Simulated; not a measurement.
# Cu2Sc2O4, a composed functional: a self-consistent calculation at fixed positions

Program: an electronic-structure code (development build), plane waves with its own PAW datasets. The cell matches entry 4000158 of the Crystallography Open Database, at 1.031 times its volume per atom.

## Input

Lengths are in Å, energies in eV and positions fractional. Keys for the starting density, mixing and convergence are left out.

```yaml
crystal:
  lattice:
    - [3.24879507, 0.0, 0.0]
    - [-1.62444804, 2.81362906, 0.0]
    - [0.0, 0.0, 11.52361613]
  atoms:
    - { symbol: Cu, position: [0.3333, 0.6667, 0.25] }
    - { symbol: Cu, position: [0.6666, 0.3333, 0.75] }
    - { symbol: Sc, position: [0.0, 0.0, 0.0] }
    - { symbol: Sc, position: [0.0, 0.0, 0.5] }
    - { symbol: O, position: [0.3333, 0.6667, 0.08943] }
    - { symbol: O, position: [0.6666, 0.3333, 0.58943] }
    - { symbol: O, position: [0.3333, 0.6667, 0.41057] }
    - { symbol: O, position: [0.6667, 0.3334, 0.91057] }
kpoints:
  mp_grid: { grid: [6, 6, 2], shift: [0.0, 0.0, 0.0] }
magnetization:
  spin_polarized: false
scf:
  occupations: { method: fermi_dirac, width: 0.0104 }
  lower_state_search: "off"
hamiltonian:
  pseudopotentials: { kind: paw }
  xc:
    exchange: { pbe: { weight: 1.0, kappa: 0.688, mu: 0.186 } }
    correlation: lyp
basis:
  ecutwfc: 420
```

## Result

- Free energy: -19743.4095 eV per cell, -2467.9262 eV per atom (its zero depends on the PAW datasets)
- Energy extrapolated to zero smearing: -19743.4095 eV per cell
- Valence electrons: 84
- k-points at the start of the run: 40
- Spin: not polarised

Electrons near each atom are the smooth valence density's integral over a sphere (radii in Å: Cu 1.40, Sc 1.40, O 0.95). The spheres may overlap, only waves up to 11 Å⁻¹ are summed, and the values aren't ionic charges.

| Atom | Electrons |
|---|---|
| Cu 1 | 18.94 |
| Cu 2 | 18.94 |
| Sc 3 | 9.89 |
| Sc 4 | 9.89 |
| O 5 | 5.75 |
| O 6 | 5.75 |
| O 7 | 5.75 |
| O 8 | 5.75 |

Long-wave Fourier components of the smooth valence density, as its integral over the cell times exp(-iG·r), in electrons:

| h k l | d, Å | Re | Im |
|---|---|---|---|
| 0 0 2 | 5.762 | -7.09 | 0.00 |
| 0 0 4 | 2.881 | 29.9 | 0.00 |
| 0 1 0 | 2.814 | -10.9 | 0.00 |
| 1 -1 0 | 2.814 | -10.9 | -0.01 |
| 1 0 0 | 2.813 | -10.9 | -0.01 |
| 0 1 1 | 2.733 | 31.8 | 0.00 |
| 0 1 -1 | 2.733 | -31.8 | 0.00 |
| 1 -1 1 | 2.733 | 31.8 | 0.01 |
| 1 -1 -1 | 2.733 | -31.8 | -0.01 |
| 1 0 1 | 2.733 | -31.8 | -0.01 |
| 1 0 -1 | 2.733 | 31.8 | 0.01 |
| 0 1 2 | 2.528 | 20.6 | 0.00 |
| 0 1 -2 | 2.528 | 20.6 | 0.00 |
| 1 -1 2 | 2.528 | 20.7 | 0.00 |

This state isn't known to be the ground state.
